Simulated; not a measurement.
# Sr2CuO2Cl2, PBE +U: a self-consistent calculation at fixed positions

Program: an electronic-structure code (development build), plane waves with its own PAW datasets. The cell is strained, with displaced atoms. It was generated, and needn't be a real material.

## Input

Lengths are in Å, energies in eV and positions fractional. Keys for the starting density, mixing and convergence are left out.

```yaml
crystal:
  lattice:
    - [0.021495, 4.016279, 0.005986]
    - [4.001616, 0.021495, 0.014416]
    - [1.983235, 2.007128, -7.879498]
  atoms:
    - { symbol: Sr, position: [0.441255, 0.403941, 0.225464] }
    - { symbol: Sr, position: [0.605231, 0.589825, 0.788727] }
    - { symbol: Cu, position: [0.951018, 0.007678, 0.000856] }
    - { symbol: O, position: [0.446091, 0.974033, 0.997481] }
    - { symbol: O, position: [0.04539, 0.46856, 0.990993] }
    - { symbol: Cl, position: [0.168906, 0.138393, 0.635359] }
    - { symbol: Cl, position: [0.818872, 0.811821, 0.36905] }
kpoints:
  mp_grid: { grid: [5, 5, 3], shift: [0.5, 0.0, 0.5] }
magnetization:
  spin_polarized: true
scf:
  occupations: { method: fermi_dirac, width: 0.1271 }
hamiltonian:
  pseudopotentials: { kind: paw }
  xc: pbe
  hubbard:
    projectors: all-electron-ortho-atomic
    sites: [{ species: Cu, l: d, u_eff: 4.37 }]
basis:
  ecutwfc: 420
```

## Result

- Free energy: -17015.5179 eV per cell, -2430.7883 eV per atom (its zero depends on the PAW datasets)
- Energy extrapolated to zero smearing: -17015.4949 eV per cell
- Valence electrons: 65
- k-points at the start of the run: 38
- Spin: collinear, with every site's spin moment under 0.01 μB

Electrons near each atom are the smooth valence density's integral over a sphere (radii in Å: Sr 1.40, Cu 1.40, O 0.95, Cl 1.28). The spheres may overlap, only waves up to 11 Å⁻¹ are summed, and the values aren't ionic charges.

| Atom | Electrons |
|---|---|
| Sr 1 | 8.05 |
| Sr 2 | 8.07 |
| Cu 3 | 18.94 |
| O 4 | 5.61 |
| O 5 | 5.62 |
| Cl 6 | 6.25 |
| Cl 7 | 6.26 |

Eigenvalues of the Hubbard occupation matrices (spin up; spin down):

- Cu 3 3d: 0.81 0.98 0.99 1.00 1.00; 0.81 0.98 0.99 1.00 1.00

Long-wave Fourier components of the smooth valence density, as the integral over the cell of the density times exp(-iG·r), in electrons:

| h k l | d, Å | Re | Im |
|---|---|---|---|
| 0 0 1 | 7.889 | 24.7 | 0.33 |
| 0 0 2 | 3.945 | 14.3 | 1.58 |
| 1 0 0 | 3.895 | 9.21 | 3.39 |
| 1 0 1 | 3.889 | 11.1 | 3.39 |
| 0 1 0 | 3.885 | 10.8 | -0.36 |
| 0 1 1 | 3.872 | 10.2 | -0.64 |
| 1 0 -1 | 3.196 | 9.71 | 0.84 |
| 0 1 -1 | 3.196 | 11.1 | -1.63 |
| 1 0 2 | 3.188 | 13.1 | 0.32 |
| 0 1 2 | 3.174 | 13.5 | -2.73 |
| 1 1 1 | 2.850 | 20.2 | 1.30 |
| 1 -1 0 | 2.820 | 20.0 | 4.03 |
| 1 1 0 | 2.687 | 6.08 | 0.84 |
| 1 1 2 | 2.674 | 0.43 | 0.53 |

This state isn't known to be the ground state.
